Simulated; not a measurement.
# Lu4S8Na3, PBE: a self-consistent calculation at fixed positions

Program: an electronic-structure code (development build), plane waves with its own PAW datasets. The cell is a crystal's, with a point defect. It was generated, and needn't be a real material.

## Input

Lengths are in Å, energies in eV and positions fractional. Keys for the starting density, mixing and convergence are left out.

```yaml
crystal:
  lattice:
    - [3.761166, 6.410882, -0.248679]
    - [-3.942933, 6.515825, -0.139686]
    - [-0.061792, -2.34389, 6.886597]
  atoms:
    - { symbol: Lu, position: [0.997905, 0.001048, 0.009754] }
    - { symbol: Lu, position: [0.951359, 0.526239, 0.014022] }
    - { symbol: Lu, position: [0.511345, 0.985685, 0.999331] }
    - { symbol: Lu, position: [0.516791, 0.488976, 0.988878] }
    - { symbol: S, position: [0.132523, 0.155185, 0.804399] }
    - { symbol: S, position: [0.140671, 0.631261, 0.79897] }
    - { symbol: S, position: [0.609175, 0.137838, 0.781163] }
    - { symbol: S, position: [0.618037, 0.61805, 0.795054] }
    - { symbol: S, position: [0.365699, 0.386063, 0.211707] }
    - { symbol: S, position: [0.370962, 0.84867, 0.230316] }
    - { symbol: S, position: [0.887384, 0.356573, 0.213345] }
    - { symbol: S, position: [0.856397, 0.885757, 0.222877] }
    - { symbol: Na, position: [0.259365, 0.239138, 0.516498] }
    - { symbol: Na, position: [0.750762, 0.244318, 0.50392] }
    - { symbol: Na, position: [0.779267, 0.73981, 0.484232] }
kpoints:
  mp_grid: { grid: [3, 3, 3], shift: [0.0, 0.0, 0.0] }
magnetization:
  spin_polarized: false
scf:
  occupations: { method: fermi_dirac }
  lower_state_search: "off"
hamiltonian:
  pseudopotentials: { kind: paw }
  xc: pbe
basis:
  ecutwfc: 420
```

## Result

- Free energy: -70629.4382 eV per cell, -4708.6292 eV per atom (its zero depends on the PAW datasets)
- Energy extrapolated to zero smearing: -70629.3529 eV per cell
- Valence electrons: 175
- k-points at the start of the run: 14
- Spin: not polarised

Electrons near each atom are the smooth valence density's integral over a sphere (radii in Å: Lu 1.40, S 1.32, Na 1.40). The spheres may overlap, only waves up to 11 Å⁻¹ are summed, and the values aren't ionic charges.

| Atom | Electrons |
|---|---|
| Lu 1 | 22.95 |
| Lu 2 | 23.11 |
| Lu 3 | 22.99 |
| Lu 4 | 23.15 |
| S 5 | 5.39 |
| S 6 | 5.39 |
| S 7 | 5.48 |
| S 8 | 5.61 |
| S 9 | 5.28 |
| S 10 | 5.35 |
| S 11 | 5.55 |
| S 12 | 5.52 |
| Na 13 | 8.28 |
| Na 14 | 8.24 |
| Na 15 | 8.25 |

Long-wave Fourier components of the smooth valence density, as its integral over the cell times exp(-iG·r), in electrons:

| h k l | d, Å | Re | Im |
|---|---|---|---|
| 0 0 1 | 6.811 | 76.0 | -1.92 |
| 0 1 0 | 6.604 | -0.72 | -4.88 |
| 1 0 0 | 6.395 | -0.75 | 17.7 |
| 1 1 0 | 6.053 | -6.96 | -2.82 |
| 1 1 -1 | 5.606 | 8.36 | -6.64 |
| 1 0 -1 | 5.242 | -3.86 | 8.14 |
| 0 1 -1 | 5.194 | -4.36 | 12.5 |
| 0 1 1 | 4.390 | 2.11 | 9.04 |
| 1 0 1 | 4.240 | 0.86 | -3.51 |
| 1 1 1 | 3.896 | 7.03 | -3.79 |
| 1 -1 0 | 3.850 | 9.01 | -8.63 |
| 1 2 -1 | 3.699 | 2.22 | 10.0 |
| 2 1 -1 | 3.640 | 7.91 | -14.1 |
| 1 2 0 | 3.628 | -1.60 | -7.83 |

This state isn't known to be the ground state.
